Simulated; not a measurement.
# HgAs2O6, PBE with spin-orbit coupling: a self-consistent calculation at fixed positions

Program: an electronic-structure code (development build), plane waves with its own PAW datasets. The cell is strained, with displaced atoms. It was generated, and needn't be a real material.

## Input

Lengths are in Å, energies in eV and positions fractional. Keys for the starting density, mixing and convergence are left out.

```yaml
crystal:
  lattice:
    - [4.896933, -0.098715, -0.010878]
    - [-2.533956, 4.169743, -0.0006]
    - [-0.011181, -0.007167, 4.779684]
  atoms:
    - { symbol: Hg, position: [0.006711, 0.020956, 0.976035] }
    - { symbol: As, position: [0.314152, 0.651606, 0.493298] }
    - { symbol: As, position: [0.699168, 0.326265, 0.506847] }
    - { symbol: O, position: [0.384479, 0.981437, 0.283549] }
    - { symbol: O, position: [0.997433, 0.378774, 0.325785] }
    - { symbol: O, position: [0.611237, 0.619594, 0.29949] }
    - { symbol: O, position: [0.95901, 0.570854, 0.70397] }
    - { symbol: O, position: [0.652046, 0.027241, 0.719776] }
    - { symbol: O, position: [0.375913, 0.382676, 0.703751] }
kpoints:
  mp_grid: { grid: [4, 5, 4], shift: [0.5, 0.0, 0.5] }
magnetization:
  noncollinear: true
  spin_orbit: true
scf:
  occupations: { method: cold, width: 0.0118 }
hamiltonian:
  pseudopotentials: { kind: paw_fr }
  xc: pbe
basis:
  ecutwfc: 420
```

## Result

- Free energy: -26960.3458 eV per cell, -2995.5940 eV per atom (its zero depends on the PAW datasets)
- Energy extrapolated to zero smearing: -26960.3458 eV per cell
- Valence electrons: 86
- k-points at the start of the run: 40
- Spin: spinor wavefunctions, with every site's spin moment under 0.01 μB

Electrons near each atom are the smooth valence density's integral over a sphere (radii in Å: Hg 1.40, As 1.40, O 0.95). The spheres may overlap, only waves up to 11 Å⁻¹ are summed, and the values aren't ionic charges.

| Atom | Electrons |
|---|---|
| Hg 1 | 18.51 |
| As 2 | 17.01 |
| As 3 | 18.15 |
| O 4 | 5.80 |
| O 5 | 6.21 |
| O 6 | 5.76 |
| O 7 | 6.15 |
| O 8 | 5.88 |
| O 9 | 5.79 |

Long-wave Fourier components of the smooth valence density, as the integral over the cell of the density times exp(-iG·r), in electrons:

| h k l | d, Å | Re | Im |
|---|---|---|---|
| 0 0 1 | 4.780 | -17.6 | 2.89 |
| 1 -1 0 | 4.285 | -4.15 | 4.35 |
| 1 0 0 | 4.133 | 2.76 | 1.62 |
| 0 1 0 | 4.118 | -2.69 | -4.38 |
| 1 -1 -1 | 3.194 | 26.1 | -3.00 |
| 1 -1 1 | 3.187 | 26.9 | 0.98 |
| 1 0 -1 | 3.135 | 22.2 | -4.39 |
| 0 1 -1 | 3.124 | 22.4 | -0.94 |
| 1 0 1 | 3.118 | 17.0 | 1.85 |
| 0 1 1 | 3.115 | 29.3 | 0.75 |
| 2 -1 0 | 2.447 | 15.8 | -3.21 |
| 1 -2 0 | 2.437 | 16.3 | -1.07 |
| 0 0 2 | 2.390 | 8.09 | 4.21 |
| 1 1 0 | 2.353 | 16.1 | -2.62 |

This state isn't known to be the ground state.
